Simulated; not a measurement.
# MoLuO2, PBE0: a self-consistent calculation at fixed positions

Program: an electronic-structure code (development build), plane waves with its own PAW datasets. The cell is a known structure type with other elements put in, at an estimated volume. It was generated, and needn't be a real material.

## Input

Lengths are in Å, energies in eV and positions fractional. Keys for the starting density, mixing and convergence are left out.

```yaml
crystal:
  lattice:
    - [2.929347, 0.0, 0.0]
    - [-1.464674, 2.536892, 0.0]
    - [0.0, -1.691258, 5.499703]
  atoms:
    - { symbol: Mo, position: [0.0, 0.0, 0.0] }
    - { symbol: Lu, position: [0.5, 0.0, 0.5] }
    - { symbol: O, position: [0.223, 0.446, 0.669] }
    - { symbol: O, position: [0.777, 0.554, 0.331] }
kpoints:
  mp_grid: { grid: [5, 5, 2], shift: [0, 0, 0] }
magnetization:
  spin_polarized: false
scf:
  occupations: { method: methfessel_paxton, width: 0.1217 }
hamiltonian:
  pseudopotentials: { kind: paw }
  xc: pbe0
basis:
  ecutwfc: 420
```

## Result

The hybrid ran on the mesh above. Its free energy and density were then corrected to a 7×7×4 mesh, by adding the change that a PBE run showed between the two meshes.

- Free energy: -20818.5568 eV per cell, -5204.6392 eV per atom (its zero depends on the PAW datasets)
- Valence electrons: 51
- k-points at the start of the run: 18
- Spin: not polarised

Electrons near each atom are the smooth valence density's integral over a sphere (radii in Å: Mo 1.40, Lu 1.40, O 0.95). The spheres may overlap, only waves up to 11 Å⁻¹ are summed, and the values aren't ionic charges.

| Atom | Electrons |
|---|---|
| Mo 1 | 12.58 |
| Lu 2 | 25.08 |
| O 3 | 6.05 |
| O 4 | 6.05 |

Long-wave Fourier components of the smooth valence density, as its integral over the cell times exp(-iG·r), in electrons:

| h k l | d, Å | Re | Im |
|---|---|---|---|
| 0 0 1 | 5.500 | -15.8 | 0.00 |
| 0 0 2 | 2.750 | 19.3 | 0.00 |
| 1 -1 0 | 2.507 | -7.89 | 0.00 |
| 0 1 -1 | 2.507 | -7.89 | 0.00 |
| 1 0 0 | 2.507 | -7.89 | 0.00 |
| 1 -1 1 | 2.425 | 13.7 | 0.00 |
| 0 1 0 | 2.425 | 13.7 | 0.00 |
| 1 0 -1 | 2.425 | 13.7 | 0.00 |
| 1 -1 -1 | 2.161 | 23.8 | 0.00 |
| 0 1 -2 | 2.161 | 23.8 | 0.00 |
| 1 0 1 | 2.161 | 23.8 | 0.00 |
| 1 0 -2 | 2.011 | -3.46 | 0.00 |
| 1 -1 2 | 2.011 | -3.46 | 0.00 |
| 0 1 1 | 2.011 | -3.47 | 0.00 |

This state isn't known to be the ground state.
